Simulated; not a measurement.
# In2Br2S4, PBEsol: a self-consistent calculation at fixed positions

Program: an electronic-structure code (development build), plane waves with its own PAW datasets. The cell is a known structure type with other elements put in, at an estimated volume. It was generated, and needn't be a real material.

## Input

Lengths are in Å, energies in eV and positions fractional. Keys for the starting density, mixing and convergence are left out.

```yaml
crystal:
  lattice:
    - [0.0, 6.182875, 0.0]
    - [6.182875, 0.0, 0.0]
    - [3.091437, 3.091437, -5.891408]
  atoms:
    - { symbol: In, position: [0.5, 0.5, 0.0] }
    - { symbol: In, position: [0.25, 0.75, 0.5] }
    - { symbol: Br, position: [0.0, 0.0, 0.0] }
    - { symbol: Br, position: [0.75, 0.25, 0.5] }
    - { symbol: S, position: [0.375, 0.3889, 0.75] }
    - { symbol: S, position: [0.6111, 0.125, 0.25] }
    - { symbol: S, position: [0.875, 0.8611, 0.75] }
    - { symbol: S, position: [0.1389, 0.625, 0.25] }
kpoints:
  mp_grid: { grid: [4, 4, 3], shift: [0.5, 0.5, 0.0] }
magnetization:
  spin_polarized: false
scf:
  occupations: { method: fermi_dirac, width: 0.1171 }
  lower_state_search: "off"
hamiltonian:
  pseudopotentials: { kind: paw }
  xc: pbesol
basis:
  ecutwfc: 420
```

## Result

- Free energy: -20061.6278 eV per cell, -2507.7035 eV per atom (its zero depends on the PAW datasets)
- Energy extrapolated to zero smearing: -20061.4894 eV per cell
- Valence electrons: 64
- k-points at the start of the run: 16
- Spin: not polarised

Electrons near each atom are the smooth valence density's integral over a sphere (radii in Å: In 1.40, Br 1.40, S 1.32). The spheres may overlap, only waves up to 11 Å⁻¹ are summed, and the values aren't ionic charges.

| Atom | Electrons |
|---|---|
| In 1 | 11.39 |
| In 2 | 11.39 |
| Br 3 | 5.94 |
| Br 4 | 5.94 |
| S 5 | 5.13 |
| S 6 | 5.13 |
| S 7 | 5.13 |
| S 8 | 5.13 |

Long-wave Fourier components of the smooth valence density, as its integral over the cell times exp(-iG·r), in electrons:

| h k l | d, Å | Re | Im |
|---|---|---|---|
| 0 1 0 | 5.475 | -5.88 | 5.88 |
| 0 1 1 | 5.475 | -5.88 | -5.88 |
| 1 0 0 | 5.475 | -5.88 | -5.88 |
| 1 0 1 | 5.475 | -5.88 | 5.88 |
| 1 1 0 | 3.511 | 24.1 | 12.9 |
| 1 1 2 | 3.511 | 24.1 | -12.9 |
| 1 -1 1 | 3.511 | 24.1 | 12.9 |
| 1 -1 -1 | 3.511 | 24.1 | -12.9 |
| 0 1 -1 | 3.315 | -4.43 | -4.43 |
| 1 0 -1 | 3.315 | -4.43 | 4.43 |
| 0 1 2 | 3.315 | -4.43 | 4.43 |
| 1 0 2 | 3.315 | -4.43 | -4.43 |
| 0 2 1 | 3.091 | 10.7 | 0.00 |
| 2 0 1 | 3.091 | 10.7 | 0.00 |

This state isn't known to be the ground state.
